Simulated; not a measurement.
# Sc, r2SCAN: a self-consistent calculation at fixed positions

Program: an electronic-structure code (development build), plane waves with its own PAW datasets. The cell is a known structure type with other elements put in, at an estimated volume. It was generated, and needn't be a real material.

## Input

Lengths are in Å, energies in eV and positions fractional. Keys for the starting density, mixing and convergence are left out.

```yaml
crystal:
  lattice:
    - [0.0, 2.134367, 2.134367]
    - [2.134367, 0.0, 2.134367]
    - [2.134367, 2.134367, 0.0]
  atoms:
    - { symbol: Sc, position: [0.0, 0.0, 0.0] }
kpoints:
  mp_grid: { grid: [7, 7, 7], shift: [0.0, 0.0, 0.0] }
magnetization:
  spin_polarized: false
scf:
  occupations: { method: fermi_dirac }
  lower_state_search: "off"
hamiltonian:
  pseudopotentials: { kind: paw }
  xc: r2scan
basis:
  ecutwfc: 500
```

## Result

- Free energy: -2140.2509 eV per cell, -2140.2509 eV per atom (its zero depends on the PAW datasets)
- Energy extrapolated to zero smearing: -2140.2282 eV per cell
- Valence electrons: 11
- k-points at the start of the run: 20
- Spin: not polarised

Electrons near each atom are the smooth valence density's integral over a sphere (radii in Å: Sc 1.40). The spheres may overlap, only waves up to 11 Å⁻¹ are summed, and the values aren't ionic charges.

| Atom | Electrons |
|---|---|
| Sc 1 | 9.78 |

Long-wave Fourier components of the smooth valence density, as its integral over the cell times exp(-iG·r), in electrons:

| h k l | d, Å | Re | Im |
|---|---|---|---|
| 0 0 1 | 2.465 | 5.21 | 0.00 |
| 0 1 0 | 2.465 | 5.21 | 0.00 |
| 1 0 0 | 2.465 | 5.21 | 0.00 |
| 1 1 1 | 2.465 | 5.21 | 0.00 |
| 0 1 1 | 2.134 | 4.48 | 0.00 |
| 1 0 1 | 2.134 | 4.48 | 0.00 |
| 1 1 0 | 2.134 | 4.48 | 0.00 |
| 0 1 -1 | 1.509 | 2.46 | 0.00 |
| 1 0 -1 | 1.509 | 2.46 | 0.00 |
| 1 1 2 | 1.509 | 2.46 | 0.00 |
| 1 2 1 | 1.509 | 2.46 | 0.00 |
| 1 -1 0 | 1.509 | 2.46 | 0.00 |
| 2 1 1 | 1.509 | 2.46 | 0.00 |
| 0 1 2 | 1.287 | 1.50 | 0.00 |

This state isn't known to be the ground state.
